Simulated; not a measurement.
# S6Sn2Cu4, a composed functional +U: a self-consistent calculation at fixed positions

Program: an electronic-structure code (development build), plane waves with its own PAW datasets. The cell is a slab in vacuum. It was generated, and needn't be a real material.

## Input

Lengths are in Å, energies in eV and positions fractional. Keys for the starting density, mixing and convergence are left out.

```yaml
crystal:
  lattice:
    - [6.481817, 0.0, 0.0]
    - [1.164346, -6.409696, 0.0]
    - [0.0, 0.0, 13.691284]
  atoms:
    - { symbol: S, position: [0.023218, 0.50242, 0.040435], spin: 0.0 }
    - { symbol: S, position: [0.675158, 0.792787, 0.216801], spin: 0.0 }
    - { symbol: Sn, position: [0.066988, 0.160379, 0.29372], spin: 0.0 }
    - { symbol: Sn, position: [0.544025, 0.450684, 0.222018], spin: 0.0 }
    - { symbol: S, position: [0.11191, 0.00781, 0.142328], spin: 0.0 }
    - { symbol: S, position: [0.575412, 0.24351, 0.085361], spin: 0.0 }
    - { symbol: Cu, position: [0.893008, 0.206853, 0.022336], spin: 1.0 }
    - { symbol: Cu, position: [0.447245, 0.956294, 0.108124], spin: 1.0 }
    - { symbol: Cu, position: [0.609877, 0.955866, 0.36852], spin: 1.0 }
    - { symbol: Cu, position: [0.971321, 0.718263, 0.161224], spin: 1.0 }
    - { symbol: S, position: [0.183152, 0.55568, 0.284877], spin: 0.0 }
    - { symbol: S, position: [0.721984, 0.26733, 0.358021], spin: 0.0 }
kpoints:
  mp_grid: { grid: [3, 3, 1], shift: [0.0, 0.0, 0.0] }
magnetization:
  spin_polarized: true
scf:
  occupations: { method: fermi_dirac, width: 0.0128 }
hamiltonian:
  pseudopotentials: { kind: paw }
  xc: { exchange: { rpbe: 0.65, slater: 0.35 }, correlation: pbe }
  hubbard:
    projectors: all-electron-ortho-atomic
    sites: [{ species: Cu, l: d, u_eff: 1.31 }]
basis:
  ecutwfc: 420
```

## Result

- Free energy: -43610.2612 eV per cell, -3634.1884 eV per atom (its zero depends on the PAW datasets)
- Energy extrapolated to zero smearing: -43610.2593 eV per cell
- Valence electrons: 140
- k-points at the start of the run: 5
- Spin: collinear
- Total spin moment of the cell: about 1.2 μB

Electrons near each atom are the smooth valence density's integral over a sphere (radii in Å: S 1.32, Sn 1.40, Cu 1.40). The spheres may overlap, only waves up to 11 Å⁻¹ are summed, and the values aren't ionic charges. The spin moments are the program's own, from other spheres that don't overlap.

| Atom | Electrons | Spin moment, μB |
|---|---|---|
| S 1 | 5.22 | 0.33 |
| S 2 | 5.58 | 0.01 |
| Sn 3 | 12.32 | 0.01 |
| Sn 4 | 12.41 | 0.00 |
| S 5 | 5.55 | 0.07 |
| S 6 | 5.49 | 0.04 |
| Cu 7 | 18.55 | 0.14 |
| Cu 8 | 18.79 | 0.03 |
| Cu 9 | 18.29 | 0.00 |
| Cu 10 | 19.23 | 0.15 |
| S 11 | 5.25 | 0.04 |
| S 12 | 5.43 | 0.01 |

Long-wave Fourier components of the smooth valence density, as its integral over the cell times exp(-iG·r), in electrons:

| h k l | d, Å | Re | Im |
|---|---|---|---|
| 0 0 1 | 13.691 | 39.5 | -95.0 |
| 0 0 2 | 6.846 | -14.9 | -25.4 |
| 0 1 0 | 6.410 | 26.3 | -7.54 |
| 1 0 0 | 6.377 | 3.65 | 21.0 |
| 0 1 1 | 5.805 | 6.27 | -20.5 |
| 0 1 -1 | 5.805 | -4.62 | 9.18 |
| 1 0 1 | 5.781 | 26.3 | 4.03 |
| 1 0 -1 | 5.781 | 7.56 | -3.02 |
| 1 1 0 | 4.989 | -9.12 | -1.91 |
| 1 1 1 | 4.687 | 11.4 | 0.56 |
| 1 1 -1 | 4.687 | 2.66 | -19.7 |
| 0 1 2 | 4.679 | 25.3 | -14.1 |
| 0 1 -2 | 4.679 | -4.65 | -21.2 |
| 1 0 2 | 4.666 | -3.09 | -0.50 |

This state isn't known to be the ground state.
